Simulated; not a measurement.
# Sr2Te2, r2SCAN: a self-consistent calculation at fixed positions

Program: an electronic-structure code (development build), plane waves with its own PAW datasets. The cell is strained, with displaced atoms. It was generated, and needn't be a real material.

## Input

Lengths are in Å, energies in eV and positions fractional. Keys for the starting density, mixing and convergence are left out.

```yaml
crystal:
  lattice:
    - [-3.31133, -0.007438, 3.280351]
    - [3.343642, -0.035402, 3.312662]
    - [-0.027964, 6.547124, -0.04284]
  atoms:
    - { symbol: Sr, position: [0.012534, 0.013895, 0.999832] }
    - { symbol: Sr, position: [0.470713, 0.505533, 0.498213] }
    - { symbol: Te, position: [0.990521, 0.98971, 0.491771] }
    - { symbol: Te, position: [0.496017, 0.50086, 0.015523] }
kpoints:
  mp_grid: { grid: [4, 4, 3], shift: [0.0, 0.0, 0.0] }
magnetization:
  spin_polarized: false
scf:
  occupations: { method: tetrahedron }
  lower_state_search: "off"
hamiltonian:
  pseudopotentials: { kind: paw }
  xc: r2scan
basis:
  ecutwfc: 500
```

## Result

- Free energy: -21107.9119 eV per cell, -5276.9780 eV per atom (its zero depends on the PAW datasets)
- Valence electrons: 52
- k-points at the start of the run: 26
- Spin: not polarised

Electrons near each atom are the smooth valence density's integral over a sphere (radii in Å: Sr 1.40, Te 1.40). The spheres may overlap, only waves up to 11 Å⁻¹ are summed, and the values aren't ionic charges.

| Atom | Electrons |
|---|---|
| Sr 1 | 8.01 |
| Sr 2 | 8.01 |
| Te 3 | 14.28 |
| Te 4 | 14.28 |

Long-wave Fourier components of the smooth valence density, as its integral over the cell times exp(-iG·r), in electrons:

| h k l | d, Å | Re | Im |
|---|---|---|---|
| 0 0 1 | 6.546 | -0.05 | -2.21 |
| 0 1 0 | 4.706 | -0.05 | 0.54 |
| 1 0 0 | 4.661 | 0.07 | -1.35 |
| 0 1 -1 | 3.849 | -11.1 | -2.01 |
| 1 0 -1 | 3.803 | -11.1 | -0.94 |
| 0 1 1 | 3.794 | -10.9 | -0.80 |
| 1 0 1 | 3.791 | -11.0 | 0.24 |
| 1 -1 0 | 3.327 | 30.8 | 1.42 |
| 1 1 0 | 3.296 | 30.5 | 1.39 |
| 0 0 2 | 3.273 | 30.2 | -0.80 |
| 1 -1 1 | 2.976 | 0.11 | -2.05 |
| 1 1 -1 | 2.959 | -0.06 | -0.96 |
| 1 -1 -1 | 2.956 | 0.04 | 0.82 |
| 1 1 1 | 2.929 | 0.11 | -3.77 |

This state isn't known to be the ground state.
